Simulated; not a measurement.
# Br8Lu4, PBE: a self-consistent calculation at fixed positions

Program: an electronic-structure code (development build), plane waves with its own PAW datasets. The cell is a known structure type with other elements put in, then strained and with its atoms displaced. It was generated, and needn't be a real material.

## Input

Lengths are in Å, energies in eV and positions fractional. Keys for the starting density, mixing and convergence are left out.

```yaml
crystal:
  lattice:
    - [-0.006995, 5.49319, 5.523159]
    - [5.667453, -0.030344, 5.546507]
    - [5.671276, 5.520361, -0.034166]
  atoms:
    - { symbol: Br, position: [0.620429, 0.632925, 0.628509] }
    - { symbol: Br, position: [0.12007, 0.625076, 0.621462] }
    - { symbol: Br, position: [0.625162, 0.635809, 0.11645] }
    - { symbol: Br, position: [0.630271, 0.122475, 0.620979] }
    - { symbol: Lu, position: [0.354998, 0.364463, 0.359565] }
    - { symbol: Lu, position: [0.921815, 0.358816, 0.356549] }
    - { symbol: Lu, position: [0.358046, 0.357868, 0.922019] }
    - { symbol: Lu, position: [0.3564, 0.917246, 0.356214] }
    - { symbol: Br, position: [0.108478, 0.103547, 0.119422] }
    - { symbol: Br, position: [0.670094, 0.11555, 0.104496] }
    - { symbol: Br, position: [0.112292, 0.11392, 0.657956] }
    - { symbol: Br, position: [0.113978, 0.659957, 0.115394] }
kpoints:
  mp_grid: { grid: [3, 3, 3], shift: [0.5, 0.0, 0.5] }
magnetization:
  spin_polarized: false
scf:
  occupations: { method: fermi_dirac }
  lower_state_search: "off"
hamiltonian:
  pseudopotentials: { kind: paw }
  xc: pbe
basis:
  ecutwfc: 420
```

## Result

- Free energy: -81212.5471 eV per cell, -6767.7123 eV per atom (its zero depends on the PAW datasets)
- Energy extrapolated to zero smearing: -81212.4507 eV per cell
- Valence electrons: 156
- k-points at the start of the run: 14
- Spin: not polarised

Electrons near each atom are the smooth valence density's integral over a sphere (radii in Å: Br 1.40, Lu 1.40). The spheres may overlap, only waves up to 11 Å⁻¹ are summed, and the values aren't ionic charges.

| Atom | Electrons |
|---|---|
| Br 1 | 6.08 |
| Br 2 | 6.09 |
| Br 3 | 6.09 |
| Br 4 | 6.09 |
| Lu 5 | 22.86 |
| Lu 6 | 22.87 |
| Lu 7 | 22.84 |
| Lu 8 | 22.85 |
| Br 9 | 6.16 |
| Br 10 | 6.13 |
| Br 11 | 6.16 |
| Br 12 | 6.17 |

Long-wave Fourier components of the smooth valence density, as its integral over the cell times exp(-iG·r), in electrons:

| h k l | d, Å | Re | Im |
|---|---|---|---|
| 0 0 1 | 6.470 | -20.5 | -40.4 |
| 0 1 0 | 6.464 | -21.1 | -38.4 |
| 1 0 0 | 6.427 | -19.6 | -40.2 |
| 1 1 1 | 6.417 | -22.3 | 37.6 |
| 0 1 1 | 5.673 | -12.7 | -0.12 |
| 1 1 0 | 5.552 | -12.9 | -0.24 |
| 1 0 1 | 5.522 | -15.7 | -0.45 |
| 1 0 -1 | 3.972 | 3.97 | 1.69 |
| 1 2 1 | 3.964 | 2.87 | -0.41 |
| 1 -1 0 | 3.958 | 3.54 | 2.24 |
| 1 1 2 | 3.956 | 3.32 | 2.77 |
| 0 1 -1 | 3.936 | 3.57 | -0.77 |
| 2 1 1 | 3.895 | 3.73 | 0.95 |
| 0 1 2 | 3.410 | 26.4 | -21.8 |

This state isn't known to be the ground state.
